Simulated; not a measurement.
# K2SbIr2, a composed functional: a self-consistent calculation at fixed positions

Program: an electronic-structure code (development build), plane waves with its own PAW datasets. The cell is a crystal's, with a point defect. It was generated, and needn't be a real material.

## Input

Lengths are in Å, energies in eV and positions fractional. Keys for the starting density, mixing and convergence are left out.

```yaml
crystal:
  lattice:
    - [4.606799, 0.001359, 0.003003]
    - [0.001359, 4.609598, 0.001755]
    - [0.005268, 0.003079, 8.074113]
  atoms:
    - { symbol: K, position: [0.00124, 0.511206, 0.693349] }
    - { symbol: K, position: [0.480246, 0.980978, 0.357172] }
    - { symbol: Sb, position: [0.072274, 0.465426, 0.17369] }
    - { symbol: Ir, position: [0.020223, 0.054193, 0.042342] }
    - { symbol: Ir, position: [0.511245, 0.501712, 0.009568] }
kpoints:
  mp_grid: { grid: [4, 4, 3], shift: [0.5, 0.0, 0.0] }
magnetization:
  spin_polarized: false
scf:
  occupations: { method: fermi_dirac }
  lower_state_search: "off"
hamiltonian:
  pseudopotentials: { kind: paw }
  xc: { exchange: pbe, correlation: lda }
basis:
  ecutwfc: 420
```

## Result

- Free energy: -33706.7134 eV per cell, -6741.3427 eV per atom (its zero depends on the PAW datasets)
- Energy extrapolated to zero smearing: -33706.6573 eV per cell
- Valence electrons: 67
- k-points at the start of the run: 24
- Spin: not polarised

Electrons near each atom are the smooth valence density's integral over a sphere (radii in Å: K 1.40, Sb 1.40, Ir 1.40). The spheres may overlap, only waves up to 11 Å⁻¹ are summed, and the values aren't ionic charges.

| Atom | Electrons |
|---|---|
| K 1 | 7.83 |
| K 2 | 7.87 |
| Sb 3 | 13.73 |
| Ir 4 | 16.06 |
| Ir 5 | 15.80 |

Long-wave Fourier components of the smooth valence density, as its integral over the cell times exp(-iG·r), in electrons:

| h k l | d, Å | Re | Im |
|---|---|---|---|
| 0 0 1 | 8.074 | 29.7 | -16.1 |
| 0 1 0 | 4.610 | -12.2 | -5.67 |
| 1 0 0 | 4.607 | 10.4 | -6.83 |
| 0 0 2 | 4.037 | 10.6 | -14.6 |
| 0 1 1 | 4.005 | -10.5 | -9.26 |
| 1 0 1 | 4.004 | 0.41 | -2.94 |
| 0 1 -1 | 4.002 | -4.55 | -2.06 |
| 1 0 -1 | 3.999 | 10.7 | -1.75 |
| 1 1 0 | 3.259 | 0.43 | -4.42 |
| 1 -1 0 | 3.257 | 2.99 | 7.34 |
| 1 0 2 | 3.038 | -11.9 | -16.7 |
| 0 1 2 | 3.038 | 2.27 | 9.63 |
| 0 1 -2 | 3.036 | 9.56 | -14.0 |
| 1 0 -2 | 3.034 | -5.63 | 20.7 |

This state isn't known to be the ground state.
